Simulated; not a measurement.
# Si2EuAu2, PBE +U: a self-consistent calculation at fixed positions

Program: an electronic-structure code (development build), plane waves with its own PAW datasets. The cell is strained, with displaced atoms. It was generated, and needn't be a real material.

## Input

Lengths are in Å, energies in eV and positions fractional. Keys for the starting density, mixing and convergence are left out.

```yaml
crystal:
  lattice:
    - [0.152845, 4.4683, 0.016328]
    - [4.21603, 0.152845, 0.025857]
    - [2.154437, 2.291628, -4.933181]
  atoms:
    - { symbol: Si, position: [0.383726, 0.368756, 0.234646] }
    - { symbol: Si, position: [0.611446, 0.625457, 0.763727] }
    - { symbol: Eu, position: [0.998804, 0.989593, 0.996586] }
    - { symbol: Au, position: [0.736153, 0.25056, 0.496915] }
    - { symbol: Au, position: [0.25137, 0.744232, 0.507206] }
kpoints:
  mp_grid: { grid: [5, 5, 4], shift: [0.5, 0.0, 0.5] }
magnetization:
  spin_polarized: true
scf:
  occupations: { method: fermi_dirac }
hamiltonian:
  pseudopotentials: { kind: paw }
  xc: pbe
  hubbard:
    projectors: atomic
    sites: [{ species: Eu, l: f, u: 5.26, j: 0.87 }]
basis:
  ecutwfc: 420
```

## Result

- Free energy: -36338.9081 eV per cell, -7267.7816 eV per atom (its zero depends on the PAW datasets)
- Energy extrapolated to zero smearing: -36338.8741 eV per cell
- Valence electrons: 63
- k-points at the start of the run: 50
- Spin: collinear
- Total spin moment of the cell: about 7.0 μB

Electrons near each atom are the smooth valence density's integral over a sphere (radii in Å: Si 1.40, Eu 1.40, Au 1.40). The spheres may overlap, only waves up to 11 Å⁻¹ are summed, and the values aren't ionic charges. The spin moments are the program's own, from other spheres that don't overlap.

| Atom | Electrons | Spin moment, μB |
|---|---|---|
| Si 1 | 3.61 | -0.01 |
| Si 2 | 3.64 | -0.01 |
| Eu 3 | 14.90 | 6.83 |
| Au 4 | 18.07 | -0.01 |
| Au 5 | 18.07 | -0.01 |

Eigenvalues of the Hubbard occupation matrices (spin up; spin down):

- Eu 3 4f: 0.97 0.98 0.98 0.98 0.99 0.99 0.99; 0.00 0.00 0.00 0.00 0.00 0.00 0.00

Long-wave Fourier components of the smooth valence density, as its integral over the cell times exp(-iG·r), in electrons:

| h k l | d, Å | Re | Im |
|---|---|---|---|
| 0 0 1 | 4.954 | -17.5 | 0.70 |
| 1 0 0 | 4.077 | 7.73 | -0.01 |
| 1 0 1 | 4.056 | 11.5 | 0.35 |
| 0 1 0 | 3.890 | 8.64 | 0.72 |
| 0 1 1 | 3.857 | 8.47 | 0.96 |
| 1 1 1 | 3.174 | -11.8 | 0.02 |
| 1 -1 0 | 2.959 | -11.5 | -1.09 |
| 1 1 0 | 2.689 | 29.9 | 1.81 |
| 1 0 -1 | 2.663 | 9.79 | -0.10 |
| 1 1 2 | 2.656 | 29.5 | 1.62 |
| 1 0 2 | 2.646 | 7.12 | 0.42 |
| 0 1 -1 | 2.613 | 10.4 | 0.42 |
| 0 1 2 | 2.583 | 9.88 | 0.92 |
| 1 -1 1 | 2.544 | 28.0 | -0.10 |

This state isn't known to be the ground state.
